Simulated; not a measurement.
# Pd2Cu2O6, PBE +U: a self-consistent calculation at fixed positions

Program: an electronic-structure code (development build), plane waves with its own PAW datasets. The cell is a known structure type with other elements put in, at an estimated volume. It was generated, and needn't be a real material.

## Input

Lengths are in Å, energies in eV and positions fractional. Keys for the starting density, mixing and convergence are left out.

```yaml
crystal:
  lattice:
    - [5.11832119, 0.0, 0.0]
    - [-2.55916059, 4.43260648, 0.0]
    - [-2.55916059, 1.47753516, 4.24165978]
  atoms:
    - { symbol: Pd, position: [0.0, 0.0, 0.0], spin: 1.0 }
    - { symbol: Pd, position: [0.5, 0.5, 0.5], spin: -1.0 }
    - { symbol: Cu, position: [0.2208, 0.7792, 0.6624], spin: 1.0 }
    - { symbol: Cu, position: [0.7208, 0.2792, 0.1624], spin: -1.0 }
    - { symbol: O, position: [0.3977, 0.0657, 0.8551], spin: 0.0 }
    - { symbol: O, position: [0.9343, 0.4769, 0.8551], spin: 0.0 }
    - { symbol: O, position: [0.5231, 0.6023, 0.8551], spin: 0.0 }
    - { symbol: O, position: [0.4343, 0.1023, 0.3551], spin: 0.0 }
    - { symbol: O, position: [0.0231, 0.5657, 0.3551], spin: 0.0 }
    - { symbol: O, position: [0.8977, 0.9769, 0.3551], spin: 0.0 }
kpoints:
  mp_grid: { grid: [4, 4, 4], shift: [0.0, 0.0, 0.5] }
magnetization:
  spin_polarized: true
  magnetic_field: 18.54
scf:
  occupations: { method: fermi_dirac }
hamiltonian:
  pseudopotentials: { kind: paw }
  xc: pbe
  hubbard:
    projectors: all-electron-ortho-atomic
    sites: [{ species: Cu, l: d, u_eff: 5.51 }]
basis:
  ecutwfc: 420
```

## Result

- Free energy: -30581.1678 eV per cell, -3058.1168 eV per atom (its zero depends on the PAW datasets)
- Energy extrapolated to zero smearing: -30581.0345 eV per cell
- Valence electrons: 110
- k-points at the start of the run: 32 (the crystal's symmetry wasn't imposed)
- Spin: collinear
- Total spin moment of the cell: about 0.1 μB

Electrons near each atom are the smooth valence density's integral over a sphere (radii in Å: Pd 1.40, Cu 1.40, O 0.95). The spheres may overlap, only waves up to 11 Å⁻¹ are summed, and the values aren't ionic charges. The spin moments are the program's own, from other spheres that don't overlap.

| Atom | Electrons | Spin moment, μB |
|---|---|---|
| Pd 1 | 17.21 | 0.04 |
| Pd 2 | 17.21 | -0.02 |
| Cu 3 | 20.58 | 0.46 |
| Cu 4 | 20.58 | -0.46 |
| O 5 | 5.64 | 0.01 |
| O 6 | 5.64 | 0.01 |
| O 7 | 5.64 | 0.01 |
| O 8 | 5.64 | 0.00 |
| O 9 | 5.64 | 0.00 |
| O 10 | 5.64 | 0.00 |

Long-wave Fourier components of the smooth valence density, as its integral over the cell times exp(-iG·r), in electrons:

| h k l | d, Å | Re | Im |
|---|---|---|---|
| 0 1 1 | 3.637 | -8.51 | -17.5 |
| 1 0 -1 | 3.637 | -8.51 | 17.5 |
| 1 -1 0 | 3.637 | -8.51 | -17.5 |
| 0 1 -1 | 2.584 | 36.3 | -12.2 |
| 1 0 1 | 2.584 | 36.3 | 12.2 |
| 1 -1 -2 | 2.584 | 36.3 | -12.2 |
| 1 1 0 | 2.559 | 37.9 | 0.00 |
| 1 -2 -1 | 2.559 | 37.9 | 0.00 |
| 2 -1 -1 | 2.559 | 37.9 | 0.00 |
| 1 1 -1 | 2.191 | -7.74 | -5.97 |
| 1 -2 0 | 2.191 | 7.74 | -5.97 |
| 1 1 1 | 2.191 | 7.74 | -5.97 |
| 1 -2 -2 | 2.191 | -7.74 | -5.97 |
| 2 -1 0 | 2.191 | -7.74 | 5.97 |

This state isn't known to be the ground state.
